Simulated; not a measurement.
# GaCl3, PBE: a self-consistent calculation at fixed positions

Program: an electronic-structure code (development build), plane waves with its own PAW datasets. The system is an isolated atom, molecule or cluster in a periodic box.

## Input

Lengths are in Å, energies in eV and positions fractional. Keys for the starting density, mixing and convergence are left out.

```yaml
crystal:
  lattice:
    - [12.245783, 0.0, 0.0]
    - [0.0, 12.557396, 0.0]
    - [0.0, 0.0, 13.050684]
  atoms:
    - { symbol: Ga, position: [0.552786861, 0.559888427, 0.531513233] }
    - { symbol: Cl, position: [0.395291869, 0.56534042, 0.629087767] }
    - { symbol: Cl, position: [0.503451855, 0.614517355, 0.370912233] }
    - { symbol: Cl, position: [0.604708131, 0.385482645, 0.518714877] }
kpoints:
  mp_grid: { grid: [1, 1, 1], shift: [0.0, 0.0, 0.0] }
magnetization:
  spin_polarized: false
scf:
  occupations: { method: fermi_dirac }
  lower_state_search: "off"
hamiltonian:
  pseudopotentials: { kind: paw }
  xc: pbe
basis:
  ecutwfc: 420
```

## Result

- Free energy: -7024.2253 eV per cell, -1756.0563 eV per atom (its zero depends on the PAW datasets)
- Energy extrapolated to zero smearing: -7024.2251 eV per cell
- Valence electrons: 34
- k-points at the start of the run: 1
- Spin: not polarised

Electrons near each atom are the smooth valence density's integral over a sphere (radii in Å: Ga 1.40, Cl 1.28). The spheres may overlap, only waves up to 11 Å⁻¹ are summed, and the values aren't ionic charges.

| Atom | Electrons |
|---|---|
| Ga 1 | 11.82 |
| Cl 2 | 6.10 |
| Cl 3 | 6.11 |
| Cl 4 | 6.11 |

Long-wave Fourier components of the smooth valence density, as its integral over the cell times exp(-iG·r), in electrons:

| h k l | d, Å | Re | Im |
|---|---|---|---|
| 0 0 1 | 13.051 | -28.3 | 3.18 |
| 0 1 0 | 12.557 | -28.0 | 7.17 |
| 1 0 0 | 12.246 | -29.2 | 4.06 |
| 0 1 1 | 9.049 | 24.4 | -8.30 |
| 0 1 -1 | 9.049 | 22.5 | -1.24 |
| 1 0 1 | 8.930 | 26.2 | -6.89 |
| 1 0 -1 | 8.930 | 22.5 | -3.20 |
| 1 1 0 | 8.767 | 26.9 | -10.1 |
| 1 -1 0 | 8.767 | 21.3 | 4.05 |
| 1 1 1 | 7.277 | -25.3 | 12.5 |
| 1 1 -1 | 7.277 | -19.6 | 5.28 |
| 1 -1 1 | 7.277 | -18.5 | 0.10 |
| 1 -1 -1 | 7.277 | -17.6 | -2.09 |
| 0 0 2 | 6.525 | 15.9 | -5.72 |

This state isn't known to be the ground state.
